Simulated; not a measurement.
# Se5Be2Rb, a composed functional: a self-consistent calculation at fixed positions

Program: an electronic-structure code (development build), plane waves with its own PAW datasets. The cell is a known structure type with other elements put in, then strained and with its atoms displaced. It was generated, and needn't be a real material.

## Input

Lengths are in Å, energies in eV and positions fractional. Keys for the starting density, mixing and convergence are left out.

```yaml
crystal:
  lattice:
    - [4.814795, 3.011993, 0.033599]
    - [4.73338, -2.798458, 0.023357]
    - [0.083205, -0.053487, -7.400001]
  atoms:
    - { symbol: Se, position: [0.324727, 0.305916, 0.190503] }
    - { symbol: Se, position: [0.61015, 0.896892, 0.457407] }
    - { symbol: Be, position: [0.704313, 0.612218, 0.592326] }
    - { symbol: Se, position: [0.649379, 0.677609, 0.80821] }
    - { symbol: Se, position: [0.061519, 0.343166, 0.522266] }
    - { symbol: Be, position: [0.387455, 0.248029, 0.421292] }
    - { symbol: Se, position: [0.468588, 0.467532, 0.528966] }
    - { symbol: Rb, position: [0.007391, 0.985094, 0.006159] }
kpoints:
  mp_grid: { grid: [4, 4, 3], shift: [0.5, 0.5, 0.0] }
magnetization:
  spin_polarized: false
scf:
  occupations: { method: fermi_dirac, width: 0.0282 }
  lower_state_search: "off"
hamiltonian:
  pseudopotentials: { kind: paw }
  xc: { exchange: slater, correlation: lda }
basis:
  ecutwfc: 420
```

## Result

- Free energy: -30254.9554 eV per cell, -3781.8694 eV per atom (its zero depends on the PAW datasets)
- Energy extrapolated to zero smearing: -30254.9420 eV per cell
- Valence electrons: 93
- k-points at the start of the run: 24
- Spin: not polarised

Electrons near each atom are the smooth valence density's integral over a sphere (radii in Å: Se 1.40, Be 1.31, Rb 1.40). The spheres may overlap, only waves up to 11 Å⁻¹ are summed, and the values aren't ionic charges.

| Atom | Electrons |
|---|---|
| Se 1 | 15.16 |
| Se 2 | 15.49 |
| Be 3 | 5.73 |
| Se 4 | 15.25 |
| Se 5 | 15.29 |
| Be 6 | 5.98 |
| Se 7 | 15.42 |
| Rb 8 | 7.43 |

Long-wave Fourier components of the smooth valence density, as its integral over the cell times exp(-iG·r), in electrons:

| h k l | d, Å | Re | Im |
|---|---|---|---|
| 0 0 1 | 7.400 | -28.1 | 0.70 |
| 1 0 0 | 5.043 | -20.6 | -0.18 |
| 0 1 0 | 4.883 | -15.3 | -6.25 |
| 1 1 0 | 4.772 | -22.9 | -3.73 |
| 1 0 -1 | 4.177 | 30.2 | -1.98 |
| 1 0 1 | 4.158 | -6.09 | -1.31 |
| 0 1 1 | 4.095 | -6.80 | -1.50 |
| 0 1 -1 | 4.056 | 30.9 | 14.0 |
| 1 1 1 | 4.021 | 32.8 | 7.82 |
| 1 1 -1 | 4.001 | -8.08 | -5.02 |
| 0 0 2 | 3.700 | 21.8 | -2.10 |
| 1 0 -2 | 2.990 | 21.4 | 5.25 |
| 1 0 2 | 2.976 | -12.2 | -4.36 |
| 0 1 2 | 2.964 | -16.8 | 4.64 |

This state isn't known to be the ground state.
